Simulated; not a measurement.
# Sb4In4, a composed functional: a self-consistent calculation at fixed positions

Program: an electronic-structure code (development build), plane waves with its own PAW datasets. The cell is a crystal's, with a point defect. It was generated, and needn't be a real material.

## Input

Lengths are in Å, energies in eV and positions fractional. Keys for the starting density, mixing and convergence are left out.

```yaml
crystal:
  lattice:
    - [-3.232316, 3.439114, 6.671774]
    - [3.233036, -3.391963, 6.648559]
    - [3.087515, 3.270377, 0.011968]
  atoms:
    - { symbol: Sb, position: [0.113502, 0.162974, 0.447939] }
    - { symbol: Sb, position: [0.156443, 0.596725, 0.950201] }
    - { symbol: Sb, position: [0.625954, 0.108128, 0.011554] }
    - { symbol: In, position: [0.617637, 0.595898, 0.486789] }
    - { symbol: In, position: [0.989531, 0.950115, 0.007454] }
    - { symbol: Sb, position: [0.009563, 0.499418, 0.485779] }
    - { symbol: In, position: [0.460999, 0.032234, 0.524956] }
    - { symbol: In, position: [0.489585, 0.494658, 0.000413] }
kpoints:
  mp_grid: { grid: [3, 3, 4], shift: [0.5, 0.5, 0.0] }
magnetization:
  spin_polarized: false
scf:
  occupations: { method: fermi_dirac, width: 0.02 }
  lower_state_search: "off"
hamiltonian:
  pseudopotentials: { kind: paw }
  xc: { exchange: r2scan, correlation: pbe }
basis:
  ecutwfc: 500
```

## Result

- Free energy: -48438.6357 eV per cell, -6054.8295 eV per atom (its zero depends on the PAW datasets)
- Energy extrapolated to zero smearing: -48438.6336 eV per cell
- Valence electrons: 112
- k-points at the start of the run: 19
- Spin: not polarised

Electrons near each atom are the smooth valence density's integral over a sphere (radii in Å: Sb 1.40, In 1.40). The spheres may overlap, only waves up to 11 Å⁻¹ are summed, and the values aren't ionic charges.

| Atom | Electrons |
|---|---|
| Sb 1 | 13.20 |
| Sb 2 | 13.26 |
| Sb 3 | 13.16 |
| In 4 | 11.41 |
| In 5 | 11.35 |
| Sb 6 | 13.20 |
| In 7 | 11.44 |
| In 8 | 11.58 |

Long-wave Fourier components of the smooth valence density, as its integral over the cell times exp(-iG·r), in electrons:

| h k l | d, Å | Re | Im |
|---|---|---|---|
| 1 0 0 | 7.692 | 1.58 | -6.21 |
| 0 1 0 | 7.658 | -5.75 | -4.98 |
| 1 1 0 | 6.660 | -3.30 | 7.68 |
| 1 -1 0 | 4.695 | -2.32 | 2.16 |
| 0 0 1 | 4.490 | 0.22 | -1.77 |
| 2 1 0 | 4.021 | -4.32 | 5.06 |
| 1 2 0 | 4.007 | -7.60 | 10.4 |
| 1 0 1 | 3.963 | -2.82 | 0.11 |
| 0 1 -1 | 3.948 | 7.97 | 9.44 |
| 2 0 0 | 3.846 | 34.7 | -34.7 |
| 0 2 0 | 3.829 | 39.4 | -35.8 |
| 0 1 1 | 3.803 | -0.96 | 4.33 |
| 1 0 -1 | 3.798 | -6.33 | 4.76 |
| 1 1 1 | 3.732 | 28.8 | 42.2 |

This state isn't known to be the ground state.
